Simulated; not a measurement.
# BaTiO3, PBE0: a self-consistent calculation at fixed positions

Program: an electronic-structure code (development build), plane waves with its own PAW datasets. The cell matches entry 1542140 of the Crystallography Open Database, at 0.967 times its volume per atom.

## Input

Lengths are in Å, energies in eV and positions fractional. Keys for the starting density, mixing and convergence are left out.

```yaml
crystal:
  lattice:
    - [3.95107324, 0.0, 0.0]
    - [0.0, 3.95107324, 0.0]
    - [0.0, 0.0, 3.95107324]
  atoms:
    - { symbol: Ba, position: [0.0, 0.0, 0.0] }
    - { symbol: Ti, position: [0.5, 0.5, 0.5] }
    - { symbol: O, position: [0.0, 0.5, 0.5] }
    - { symbol: O, position: [0.5, 0.0, 0.5] }
    - { symbol: O, position: [0.5, 0.5, 0.0] }
kpoints:
  mp_grid: { grid: [3, 3, 3], shift: [0, 0, 0] }
magnetization:
  spin_polarized: false
scf:
  occupations: { method: gaussian, width: 0.1922 }
hamiltonian:
  pseudopotentials: { kind: paw }
  xc: pbe0
basis:
  ecutwfc: 420
```

## Result

The hybrid ran on the mesh above. Its free energy and density were then corrected to a 5×5×5 mesh, by adding the change that a PBE run showed between the two meshes.

- Free energy: -10162.9392 eV per cell, -2032.5878 eV per atom (its zero depends on the PAW datasets)
- Valence electrons: 40
- k-points at the start of the run: 4
- Spin: not polarised

Electrons near each atom are the smooth valence density's integral over a sphere (radii in Å: Ba 1.40, Ti 1.40, O 0.95). The spheres may overlap, only waves up to 11 Å⁻¹ are summed, and the values aren't ionic charges.

| Atom | Electrons |
|---|---|
| Ba 1 | 7.46 |
| Ti 2 | 11.79 |
| O 3 | 5.78 |
| O 4 | 5.78 |
| O 5 | 5.78 |

Long-wave Fourier components of the smooth valence density, as its integral over the cell times exp(-iG·r), in electrons:

| h k l | d, Å | Re | Im |
|---|---|---|---|
| 0 0 1 | 3.951 | -8.47 | 0.00 |
| 0 1 0 | 3.951 | -8.47 | 0.00 |
| 1 0 0 | 3.951 | -8.47 | 0.00 |
| 0 1 1 | 2.794 | 5.32 | 0.00 |
| 0 1 -1 | 2.794 | 5.32 | 0.00 |
| 1 0 1 | 2.794 | 5.32 | 0.00 |
| 1 0 -1 | 2.794 | 5.32 | 0.00 |
| 1 1 0 | 2.794 | 5.32 | 0.00 |
| 1 -1 0 | 2.794 | 5.32 | 0.00 |
| 1 1 1 | 2.281 | 7.02 | 0.00 |
| 1 1 -1 | 2.281 | 7.02 | 0.00 |
| 1 -1 1 | 2.281 | 7.02 | 0.00 |
| 1 -1 -1 | 2.281 | 7.02 | 0.00 |
| 0 0 2 | 1.976 | 14.5 | 0.00 |

This state isn't known to be the ground state.
